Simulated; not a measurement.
# Ag2La2Sb4, r2SCAN: a self-consistent calculation at fixed positions

Program: an electronic-structure code (development build), plane waves with its own PAW datasets. The cell is strained, with displaced atoms. It was generated, and needn't be a real material.

## Input

Lengths are in Å, energies in eV and positions fractional. Keys for the starting density, mixing and convergence are left out.

```yaml
crystal:
  lattice:
    - [4.410684, -0.042258, 0.170805]
    - [-0.042258, 4.391676, -0.002628]
    - [0.422682, -0.006502, 11.239343]
  atoms:
    - { symbol: Ag, position: [0.770202, 0.322432, 0.987493] }
    - { symbol: Ag, position: [0.287869, 0.727234, 0.998227] }
    - { symbol: La, position: [0.245408, 0.290525, 0.782447] }
    - { symbol: La, position: [0.803076, 0.654893, 0.264047] }
    - { symbol: Sb, position: [0.246902, 0.190174, 0.324139] }
    - { symbol: Sb, position: [0.731491, 0.834911, 0.664527] }
    - { symbol: Sb, position: [0.677631, 0.253187, 0.483842] }
    - { symbol: Sb, position: [0.298329, 0.754469, 0.481093] }
kpoints:
  mp_grid: { grid: [4, 4, 2], shift: [0.5, 0.5, 0.0] }
magnetization:
  spin_polarized: false
scf:
  occupations: { method: fermi_dirac, width: 0.0671 }
  lower_state_search: "off"
hamiltonian:
  pseudopotentials: { kind: paw }
  xc: r2scan
basis:
  ecutwfc: 500
```

## Result

- Free energy: -53732.1991 eV per cell, -6716.5249 eV per atom (its zero depends on the PAW datasets)
- Energy extrapolated to zero smearing: -53732.1630 eV per cell
- Valence electrons: 120
- k-points at the start of the run: 16
- Spin: not polarised

Electrons near each atom are the smooth valence density's integral over a sphere (radii in Å: Ag 1.40, La 1.40, Sb 1.40). The spheres may overlap, only waves up to 11 Å⁻¹ are summed, and the values aren't ionic charges.

| Atom | Electrons |
|---|---|
| Ag 1 | 18.02 |
| Ag 2 | 17.99 |
| La 3 | 8.16 |
| La 4 | 8.31 |
| Sb 5 | 13.47 |
| Sb 6 | 13.27 |
| Sb 7 | 13.38 |
| Sb 8 | 13.38 |

Long-wave Fourier components of the smooth valence density, as its integral over the cell times exp(-iG·r), in electrons:

| h k l | d, Å | Re | Im |
|---|---|---|---|
| 0 0 1 | 11.215 | -4.30 | -2.16 |
| 0 0 2 | 5.607 | 29.3 | 12.1 |
| 1 0 0 | 4.401 | -8.89 | -0.67 |
| 0 1 0 | 4.391 | -4.23 | -0.19 |
| 1 0 1 | 4.207 | -2.00 | -3.81 |
| 0 1 -1 | 4.089 | -7.86 | -3.11 |
| 0 1 1 | 4.089 | -19.1 | 2.14 |
| 1 0 -1 | 3.994 | 15.8 | 0.56 |
| 0 0 3 | 3.738 | 28.2 | 0.18 |
| 1 0 2 | 3.598 | 6.42 | 0.95 |
| 0 1 -2 | 3.457 | -26.0 | 6.74 |
| 0 1 2 | 3.457 | 8.47 | -0.38 |
| 1 0 -2 | 3.340 | -25.4 | 0.62 |
| 1 -1 0 | 3.139 | -18.9 | -0.93 |

This state isn't known to be the ground state.
